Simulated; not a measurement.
# IrCl2, r2SCANh: a self-consistent calculation at fixed positions

Program: an electronic-structure code (development build), plane waves with its own PAW datasets. The cell is a known structure type with other elements put in, at an estimated volume. It was generated, and needn't be a real material.

## Input

Lengths are in Å, energies in eV and positions fractional. Keys for the starting density, mixing and convergence are left out.

```yaml
crystal:
  lattice:
    - [3.651986, 0.0, 0.0]
    - [-1.825993, 3.162715, 0.0]
    - [0.0, 0.0, 6.000375]
  atoms:
    - { symbol: Ir, position: [0.0, 0.0, 0.0] }
    - { symbol: Cl, position: [0.33333, 0.66667, 0.25] }
    - { symbol: Cl, position: [0.66667, 0.33333, 0.75] }
kpoints:
  mp_grid: { grid: [4, 4, 2], shift: [0, 0, 0] }
magnetization:
  spin_polarized: false
scf:
  occupations: { method: fermi_dirac }
hamiltonian:
  pseudopotentials: { kind: paw }
  xc: r2scanh
basis:
  ecutwfc: 500
```

## Result

The hybrid ran on the mesh above. Its free energy and density were then corrected to a 6×6×3 mesh, by adding the change that an r2SCAN run showed between the two meshes.

- Free energy: -14113.5393 eV per cell, -4704.5131 eV per atom (its zero depends on the PAW datasets)
- Valence electrons: 31
- k-points at the start of the run: 8
- Spin: not polarised

Electrons near each atom are the smooth valence density's integral over a sphere (radii in Å: Ir 1.40, Cl 1.28). The spheres may overlap, only waves up to 11 Å⁻¹ are summed, and the values aren't ionic charges.

| Atom | Electrons |
|---|---|
| Ir 1 | 15.57 |
| Cl 2 | 6.17 |
| Cl 3 | 6.17 |

Long-wave Fourier components of the smooth valence density, as its integral over the cell times exp(-iG·r), in electrons:

| h k l | d, Å | Re | Im |
|---|---|---|---|
| 0 0 1 | 6.000 | 14.6 | 0.00 |
| 0 1 0 | 3.163 | 6.72 | 0.00 |
| 1 0 0 | 3.163 | 6.72 | 0.00 |
| 1 -1 0 | 3.163 | 6.72 | 0.00 |
| 0 0 2 | 3.000 | 3.10 | 0.00 |
| 0 1 1 | 2.798 | 14.6 | 0.00 |
| 0 1 -1 | 2.798 | 3.90 | 0.00 |
| 1 0 1 | 2.798 | 3.90 | 0.00 |
| 1 0 -1 | 2.798 | 14.6 | 0.00 |
| 1 -1 1 | 2.798 | 14.6 | 0.00 |
| 1 -1 -1 | 2.798 | 3.90 | 0.00 |
| 0 1 2 | 2.177 | 8.43 | 0.00 |
| 0 1 -2 | 2.177 | 8.45 | 0.00 |
| 1 0 2 | 2.177 | 8.45 | 0.00 |

This state isn't known to be the ground state.
